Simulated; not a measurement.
# Pb5Os6S2Ni, PBE: a self-consistent calculation at fixed positions

Program: an electronic-structure code (development build), plane waves with its own PAW datasets. The cell is a crystal's, with a point defect. It was generated, and needn't be a real material.

## Input

Lengths are in Å, energies in eV and positions fractional. Keys for the starting density, mixing and convergence are left out.

```yaml
crystal:
  lattice:
    - [-0.000918, 3.836822, 0.002702]
    - [6.182634, -1.919894, 0.001487]
    - [1.749442, -0.009195, -12.482569]
  atoms:
    - { symbol: Pb, position: [0.98712, 0.987864, 0.9961] }
    - { symbol: Os, position: [0.391666, 0.729211, 0.937731] }
    - { symbol: Os, position: [0.630846, 0.271113, 0.056504] }
    - { symbol: Os, position: [0.141114, 0.246674, 0.797979] }
    - { symbol: Os, position: [0.849301, 0.74408, 0.205868] }
    - { symbol: Pb, position: [0.087149, 0.229742, 0.532351] }
    - { symbol: Pb, position: [0.86548, 0.73686, 0.467103] }
    - { symbol: Pb, position: [0.215799, 0.427988, 0.236919] }
    - { symbol: Pb, position: [0.792203, 0.556478, 0.759736] }
    - { symbol: S, position: [0.255825, 0.551468, 0.416113] }
    - { symbol: S, position: [0.701057, 0.41848, 0.596501] }
    - { symbol: Os, position: [0.46029, 0.857181, 0.649174] }
    - { symbol: Os, position: [0.551936, 0.139322, 0.356416] }
    - { symbol: Ni, position: [0.521431, 0.890804, 0.105522] }
kpoints:
  mp_grid: { grid: [5, 3, 2], shift: [0.5, 0.5, 0.0] }
magnetization:
  spin_polarized: false
scf:
  occupations: { method: fermi_dirac }
  lower_state_search: "off"
hamiltonian:
  pseudopotentials: { kind: paw }
  xc: pbe
basis:
  ecutwfc: 420
```

## Result

- Free energy: -135451.0688 eV per cell, -9675.0763 eV per atom (its zero depends on the PAW datasets)
- Energy extrapolated to zero smearing: -135450.6783 eV per cell
- Valence electrons: 196
- k-points at the start of the run: 16
- Spin: not polarised

Electrons near each atom are the smooth valence density's integral over a sphere (radii in Å: Pb 1.40, Os 1.40, S 1.32, Ni 1.38). The spheres may overlap, only waves up to 11 Å⁻¹ are summed, and the values aren't ionic charges.

| Atom | Electrons |
|---|---|
| Pb 1 | 12.63 |
| Os 2 | 14.51 |
| Os 3 | 14.45 |
| Os 4 | 14.47 |
| Os 5 | 14.85 |
| Pb 6 | 12.37 |
| Pb 7 | 12.37 |
| Pb 8 | 12.21 |
| Pb 9 | 12.29 |
| S 10 | 5.84 |
| S 11 | 5.79 |
| Os 12 | 14.39 |
| Os 13 | 14.41 |
| Ni 14 | 18.77 |

Long-wave Fourier components of the smooth valence density, as its integral over the cell times exp(-iG·r), in electrons:

| h k l | d, Å | Re | Im |
|---|---|---|---|
| 0 0 1 | 12.483 | 12.3 | -9.43 |
| 0 0 2 | 6.242 | 8.01 | -14.8 |
| 0 1 0 | 6.123 | 8.37 | 9.79 |
| 0 1 1 | 5.825 | 16.7 | 2.27 |
| 0 1 -1 | 5.219 | 9.07 | 15.9 |
| 0 1 2 | 4.709 | 36.0 | -8.77 |
| 0 0 3 | 4.161 | -1.59 | -13.6 |
| 0 1 -2 | 4.097 | 9.23 | 13.3 |
| 0 1 3 | 3.687 | 7.18 | -12.2 |
| 1 -1 0 | 3.662 | -1.36 | 12.9 |
| 1 0 0 | 3.661 | -12.4 | 6.85 |
| 1 -1 -1 | 3.555 | -1.14 | 3.16 |
| 1 0 1 | 3.552 | -3.72 | 9.64 |
| 1 0 -1 | 3.476 | -21.7 | -7.84 |

This state isn't known to be the ground state.
